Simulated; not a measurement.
# Tl2Ca2Pb2, r2SCAN: a self-consistent calculation at fixed positions

Program: an electronic-structure code (development build), plane waves with its own PAW datasets. The cell is a known structure type with other elements put in, then strained and with its atoms displaced. It was generated, and needn't be a real material.

## Input

Lengths are in Å, energies in eV and positions fractional. Keys for the starting density, mixing and convergence are left out.

```yaml
crystal:
  lattice:
    - [4.933795, 0.08833, -0.015111]
    - [-2.390401, 4.313321, -0.033059]
    - [-0.022677, -0.07038, 7.569623]
  atoms:
    - { symbol: Tl, position: [0.361625, 0.722452, 0.30335] }
    - { symbol: Tl, position: [0.691172, 0.299969, 0.769906] }
    - { symbol: Ca, position: [0.991055, 0.917515, 0.010433] }
    - { symbol: Ca, position: [0.044737, 0.033297, 0.537127] }
    - { symbol: Pb, position: [0.33305, 0.696541, 0.742877] }
    - { symbol: Pb, position: [0.691295, 0.360545, 0.234095] }
kpoints:
  mp_grid: { grid: [4, 4, 3], shift: [0.0, 0.5, 0.5] }
magnetization:
  spin_polarized: false
scf:
  occupations: { method: fermi_dirac, width: 0.0148 }
  lower_state_search: "off"
hamiltonian:
  pseudopotentials: { kind: paw }
  xc: r2scan
basis:
  ecutwfc: 500
```

## Result

- Free energy: -50402.9445 eV per cell, -8400.4908 eV per atom (its zero depends on the PAW datasets)
- Energy extrapolated to zero smearing: -50402.9422 eV per cell
- Valence electrons: 74
- k-points at the start of the run: 24
- Spin: not polarised

Electrons near each atom are the smooth valence density's integral over a sphere (radii in Å: Tl 1.40, Ca 1.40, Pb 1.40). The spheres may overlap, only waves up to 11 Å⁻¹ are summed, and the values aren't ionic charges.

| Atom | Electrons |
|---|---|
| Tl 1 | 11.44 |
| Tl 2 | 11.51 |
| Ca 3 | 8.45 |
| Ca 4 | 8.45 |
| Pb 5 | 12.28 |
| Pb 6 | 12.18 |

Long-wave Fourier components of the smooth valence density, as its integral over the cell times exp(-iG·r), in electrons:

| h k l | d, Å | Re | Im |
|---|---|---|---|
| 0 0 1 | 7.569 | -1.46 | 2.10 |
| 1 0 0 | 4.358 | -4.20 | 0.67 |
| 0 1 0 | 4.355 | -1.23 | 4.22 |
| 1 -1 0 | 4.228 | -11.2 | -3.60 |
| 0 1 -1 | 3.805 | -1.70 | -3.04 |
| 1 0 -1 | 3.800 | -1.24 | 4.66 |
| 0 0 2 | 3.784 | -20.9 | 0.94 |
| 1 0 1 | 3.754 | 4.65 | 8.41 |
| 0 1 1 | 3.745 | -0.10 | 2.47 |
| 1 -1 1 | 3.697 | -3.20 | -8.14 |
| 1 -1 -1 | 3.684 | 3.77 | -4.54 |
| 0 1 -2 | 2.883 | 22.2 | 4.31 |
| 1 0 -2 | 2.878 | 19.8 | 2.03 |
| 1 0 2 | 2.837 | 23.0 | -8.69 |

This state isn't known to be the ground state.
